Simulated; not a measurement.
# Be3Te3PbO3Zr, a composed functional: a self-consistent calculation at fixed positions

Program: an electronic-structure code (development build), plane waves with its own PAW datasets. The cell is a stack of two films. It was generated, and needn't be a real material.

## Input

Lengths are in Å, energies in eV and positions fractional. Keys for the starting density, mixing and convergence are left out.

```yaml
crystal:
  lattice:
    - [4.824364, 0.012647, -0.003657]
    - [0.008073, 4.0063, 0.00411]
    - [-0.008303, 0.011198, 10.924381]
  atoms:
    - { symbol: Be, position: [0.831866, 0.357902, 0.099436] }
    - { symbol: Be, position: [0.315235, 0.852545, 0.296533] }
    - { symbol: Be, position: [0.811408, 0.347463, 0.496461] }
    - { symbol: Te, position: [0.086559, 0.861769, 0.095627] }
    - { symbol: Te, position: [0.593357, 0.365616, 0.294546] }
    - { symbol: Te, position: [0.068569, 0.863495, 0.497001] }
    - { symbol: Pb, position: [0.343864, 0.641025, 0.71418] }
    - { symbol: O, position: [0.849354, 0.666367, 0.884297] }
    - { symbol: O, position: [0.325504, 0.12728, 0.877084] }
    - { symbol: O, position: [0.831024, 0.163334, 0.701839] }
    - { symbol: Zr, position: [0.837985, 0.158123, 0.879764] }
kpoints:
  mp_grid: { grid: [4, 5, 2], shift: [0.0, 0.0, 0.0] }
magnetization:
  spin_polarized: false
scf:
  occupations: { method: fermi_dirac, width: 0.0225 }
  lower_state_search: "off"
hamiltonian:
  pseudopotentials: { kind: paw }
  xc: { exchange: b88, correlation: vwn5 }
basis:
  ecutwfc: 420
```

## Result

- Free energy: -39494.6782 eV per cell, -3590.4253 eV per atom (its zero depends on the PAW datasets)
- Energy extrapolated to zero smearing: -39494.6782 eV per cell
- Valence electrons: 98
- k-points at the start of the run: 22
- Spin: not polarised

Electrons near each atom are the smooth valence density's integral over a sphere (radii in Å: Be 1.31, Te 1.40, Pb 1.40, O 0.95, Zr 1.40). The spheres may overlap, only waves up to 11 Å⁻¹ are summed, and the values aren't ionic charges.

| Atom | Electrons |
|---|---|
| Be 1 | 1.96 |
| Be 2 | 1.94 |
| Be 3 | 1.80 |
| Te 4 | 14.36 |
| Te 5 | 14.36 |
| Te 6 | 14.39 |
| Pb 7 | 11.84 |
| O 8 | 5.79 |
| O 9 | 5.56 |
| O 10 | 5.65 |
| Zr 11 | 10.47 |

Long-wave Fourier components of the smooth valence density, as its integral over the cell times exp(-iG·r), in electrons:

| h k l | d, Å | Re | Im |
|---|---|---|---|
| 0 0 1 | 10.924 | 4.38 | 7.80 |
| 0 0 2 | 5.462 | -5.95 | 7.15 |
| 1 0 0 | 4.824 | 14.6 | -0.99 |
| 1 0 -1 | 4.416 | 2.86 | -0.67 |
| 1 0 1 | 4.411 | 6.37 | 7.48 |
| 0 1 0 | 4.006 | 8.88 | 5.60 |
| 0 1 1 | 3.764 | 2.99 | -0.05 |
| 0 1 -1 | 3.759 | 6.19 | -6.35 |
| 0 0 3 | 3.642 | -7.10 | -1.04 |
| 1 0 -2 | 3.619 | 38.2 | 2.18 |
| 1 0 2 | 3.613 | 11.2 | -15.4 |
| 0 1 2 | 3.234 | 31.6 | 9.97 |
| 0 1 -2 | 3.227 | 1.16 | 17.3 |
| 1 1 0 | 3.089 | 37.4 | 8.09 |

This state isn't known to be the ground state.
